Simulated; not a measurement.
# Tl4Se4, r2SCAN: a self-consistent calculation at fixed positions

Program: an electronic-structure code (development build), plane waves with its own PAW datasets. The cell is a known structure type with other elements put in, then strained and with its atoms displaced. It was generated, and needn't be a real material.

## Input

Lengths are in Å, energies in eV and positions fractional. Keys for the starting density, mixing and convergence are left out.

```yaml
crystal:
  lattice:
    - [0.036392, -0.034193, 6.818495]
    - [4.269758, -4.287128, 3.453538]
    - [4.34834, 4.402102, -3.407868]
  atoms:
    - { symbol: Tl, position: [0.235546, 0.001391, 0.993848] }
    - { symbol: Tl, position: [0.754405, 0.009951, 0.009415] }
    - { symbol: Tl, position: [0.759146, 0.496954, 0.511267] }
    - { symbol: Tl, position: [0.248537, 0.505318, 0.501149] }
    - { symbol: Se, position: [0.657938, 0.490632, 0.807523] }
    - { symbol: Se, position: [0.150136, 0.195597, 0.488705] }
    - { symbol: Se, position: [0.330015, 0.504711, 0.182167] }
    - { symbol: Se, position: [0.842099, 0.815968, 0.49931] }
kpoints:
  mp_grid: { grid: [4, 3, 3], shift: [0.5, 0.5, 0.0] }
magnetization:
  spin_polarized: false
scf:
  occupations: { method: fermi_dirac, width: 0.0871 }
  lower_state_search: "off"
hamiltonian:
  pseudopotentials: { kind: paw }
  xc: r2scan
basis:
  ecutwfc: 500
```

## Result

- Free energy: -67748.8146 eV per cell, -8468.6018 eV per atom (its zero depends on the PAW datasets)
- Energy extrapolated to zero smearing: -67748.8145 eV per cell
- Valence electrons: 116
- k-points at the start of the run: 18
- Spin: not polarised

Electrons near each atom are the smooth valence density's integral over a sphere (radii in Å: Tl 1.40, Se 1.40). The spheres may overlap, only waves up to 11 Å⁻¹ are summed, and the values aren't ionic charges.

| Atom | Electrons |
|---|---|
| Tl 1 | 11.13 |
| Tl 2 | 11.12 |
| Tl 3 | 11.47 |
| Tl 4 | 11.51 |
| Se 5 | 15.07 |
| Se 6 | 15.11 |
| Se 7 | 15.00 |
| Se 8 | 15.06 |

Long-wave Fourier components of the smooth valence density, as the integral over the cell of the density times exp(-iG·r), in electrons:

| h k l | d, Å | Re | Im |
|---|---|---|---|
| 0 0 1 | 6.188 | -17.9 | -0.13 |
| 0 1 0 | 6.025 | -18.3 | -1.41 |
| 1 1 -1 | 5.382 | 0.95 | -1.12 |
| 1 1 0 | 5.375 | 1.49 | 1.02 |
| 1 0 0 | 5.329 | 3.38 | -0.15 |
| 1 0 -1 | 5.318 | 1.73 | 0.28 |
| 0 1 -1 | 4.326 | 16.9 | 0.94 |
| 0 1 1 | 4.308 | 17.3 | -2.08 |
| 2 1 -1 | 3.409 | 16.3 | 0.44 |
| 1 1 -2 | 3.397 | -36.7 | 1.57 |
| 1 1 1 | 3.392 | 38.1 | 2.22 |
| 1 0 1 | 3.384 | -36.4 | -2.39 |
| 1 0 -2 | 3.376 | 33.7 | -1.29 |
| 1 2 -1 | 3.356 | 36.5 | -1.54 |

This state isn't known to be the ground state.
